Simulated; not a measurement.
# Rh3Mn3DyAg, PBE: a self-consistent calculation at fixed positions

Program: an electronic-structure code (development build), plane waves with its own PAW datasets. The cell is a stack of two films. It was generated, and needn't be a real material.

## Input

Lengths are in Å, energies in eV and positions fractional. Keys for the starting density, mixing and convergence are left out.

```yaml
crystal:
  lattice:
    - [3.348615, 0.039262, 0.034305]
    - [-0.046705, -3.992522, 0.052655]
    - [0.114887, -0.148237, 11.472515]
  atoms:
    - { symbol: Rh, position: [0.05619, 0.035076, 0.097466] }
    - { symbol: Rh, position: [0.054571, 0.517132, 0.28365] }
    - { symbol: Rh, position: [0.063449, 0.99498, 0.479418] }
    - { symbol: Mn, position: [0.588979, 0.499751, 0.099258] }
    - { symbol: Mn, position: [0.451069, 0.014226, 0.310983] }
    - { symbol: Mn, position: [0.537533, 0.49776, 0.505156] }
    - { symbol: Dy, position: [0.786257, 0.784153, 0.84629] }
    - { symbol: Ag, position: [0.369094, 0.213053, 0.724452] }
kpoints:
  mp_grid: { grid: [5, 5, 2], shift: [0.0, 0.0, 0.0] }
magnetization:
  spin_polarized: true
scf:
  occupations: { method: fermi_dirac }
hamiltonian:
  pseudopotentials: { kind: paw }
  xc: pbe
basis:
  ecutwfc: 420
```

## Result

- Free energy: -49099.3928 eV per cell, -6137.4241 eV per atom (its zero depends on the PAW datasets)
- Energy extrapolated to zero smearing: -49099.2129 eV per cell
- Valence electrons: 135
- k-points at the start of the run: 26
- Spin: collinear
- Total spin moment of the cell: about 0.2 μB

Electrons near each atom are the smooth valence density's integral over a sphere (radii in Å: Rh 1.40, Mn 1.40, Dy 1.40, Ag 1.40). The spheres may overlap, only waves up to 11 Å⁻¹ are summed, and the values aren't ionic charges. The spin moments are the program's own, from other spheres that don't overlap.

| Atom | Electrons | Spin moment, μB |
|---|---|---|
| Rh 1 | 16.17 | -0.18 |
| Rh 2 | 16.27 | 0.04 |
| Rh 3 | 16.29 | -0.03 |
| Mn 4 | 14.30 | -3.56 |
| Mn 5 | 14.58 | 3.19 |
| Mn 6 | 14.14 | -3.83 |
| Dy 7 | 17.84 | 4.58 |
| Ag 8 | 18.14 | -0.01 |

Long-wave Fourier components of the smooth valence density, as its integral over the cell times exp(-iG·r), in electrons:

| h k l | d, Å | Re | Im |
|---|---|---|---|
| 0 0 1 | 11.468 | -6.50 | -15.2 |
| 0 0 2 | 5.734 | -8.16 | 2.35 |
| 0 1 0 | 3.991 | 7.43 | -2.28 |
| 0 0 3 | 3.823 | -19.4 | -21.6 |
| 0 1 1 | 3.800 | 0.41 | 13.0 |
| 0 1 -1 | 3.738 | -1.88 | 2.78 |
| 1 0 0 | 3.347 | -4.03 | -4.29 |
| 0 1 2 | 3.317 | -19.4 | 14.7 |
| 0 1 -2 | 3.236 | 17.6 | -1.30 |
| 1 0 1 | 3.231 | -1.17 | 4.35 |
| 1 0 -1 | 3.196 | 13.4 | 23.9 |
| 1 0 2 | 2.917 | -2.43 | 13.3 |
| 0 0 4 | 2.867 | 10.8 | -27.3 |
| 1 0 -2 | 2.865 | 12.4 | 4.07 |

This state isn't known to be the ground state. An open f shell has many self-consistent states, and a run often ends in a higher one.
